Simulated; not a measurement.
# La4Zn4, PBE: a self-consistent calculation at fixed positions

Program: an electronic-structure code (development build), plane waves with its own PAW datasets. The cell is disordered. It was generated, and needn't be a real material.

## Input

Lengths are in Å, energies in eV and positions fractional. Keys for the starting density, mixing and convergence are left out.

```yaml
crystal:
  lattice:
    - [6.460523, 0.686471, -0.220994]
    - [-0.418671, 5.223862, 0.763147]
    - [-0.572901, 0.350031, 6.163428]
  atoms:
    - { symbol: La, position: [0.717929, 0.990251, 0.64371] }
    - { symbol: La, position: [0.230768, 0.035631, 0.760426] }
    - { symbol: La, position: [0.414541, 0.558141, 0.436579] }
    - { symbol: La, position: [0.97099, 0.91772, 0.209835] }
    - { symbol: Zn, position: [0.2537, 0.489509, 0.980162] }
    - { symbol: Zn, position: [0.878387, 0.481871, 0.897928] }
    - { symbol: Zn, position: [0.524853, 0.035589, 0.15407] }
    - { symbol: Zn, position: [0.804255, 0.40521, 0.281168] }
kpoints:
  mp_grid: { grid: [3, 4, 3], shift: [0.0, 0.5, 0.0] }
magnetization:
  spin_polarized: false
scf:
  occupations: { method: gaussian, width: 0.2111 }
  lower_state_search: "off"
hamiltonian:
  pseudopotentials: { kind: paw }
  xc: pbe
basis:
  ecutwfc: 420
```

## Result

- Free energy: -38275.5384 eV per cell, -4784.4423 eV per atom (its zero depends on the PAW datasets)
- Energy extrapolated to zero smearing: -38275.4481 eV per cell
- Valence electrons: 92
- k-points at the start of the run: 18
- Spin: not polarised

Electrons near each atom are the smooth valence density's integral over a sphere (radii in Å: La 1.40, Zn 1.40). The spheres may overlap, only waves up to 11 Å⁻¹ are summed, and the values aren't ionic charges.

| Atom | Electrons |
|---|---|
| La 1 | 8.39 |
| La 2 | 8.37 |
| La 3 | 8.31 |
| La 4 | 8.33 |
| Zn 5 | 11.27 |
| Zn 6 | 11.28 |
| Zn 7 | 11.27 |
| Zn 8 | 11.36 |

Long-wave Fourier components of the smooth valence density, as its integral over the cell times exp(-iG·r), in electrons:

| h k l | d, Å | Re | Im |
|---|---|---|---|
| 1 0 0 | 6.447 | 0.87 | 5.78 |
| 0 0 1 | 6.018 | 13.4 | -8.20 |
| 0 1 0 | 5.176 | -4.90 | -4.86 |
| 1 0 -1 | 4.707 | -1.78 | -11.4 |
| 0 1 1 | 4.409 | -8.65 | -2.09 |
| 1 0 1 | 4.145 | 15.3 | -1.29 |
| 1 1 0 | 4.132 | -4.75 | 1.21 |
| 1 -1 0 | 3.947 | -13.9 | 0.35 |
| 1 -1 -1 | 3.733 | -7.31 | -8.33 |
| 0 1 -1 | 3.571 | -5.27 | -2.87 |
| 1 1 1 | 3.553 | -11.4 | -2.38 |
| 1 1 -1 | 3.276 | -13.9 | 9.15 |
| 2 0 0 | 3.223 | -8.94 | 14.7 |
| 0 0 2 | 3.009 | -5.79 | 3.17 |

This state isn't known to be the ground state.
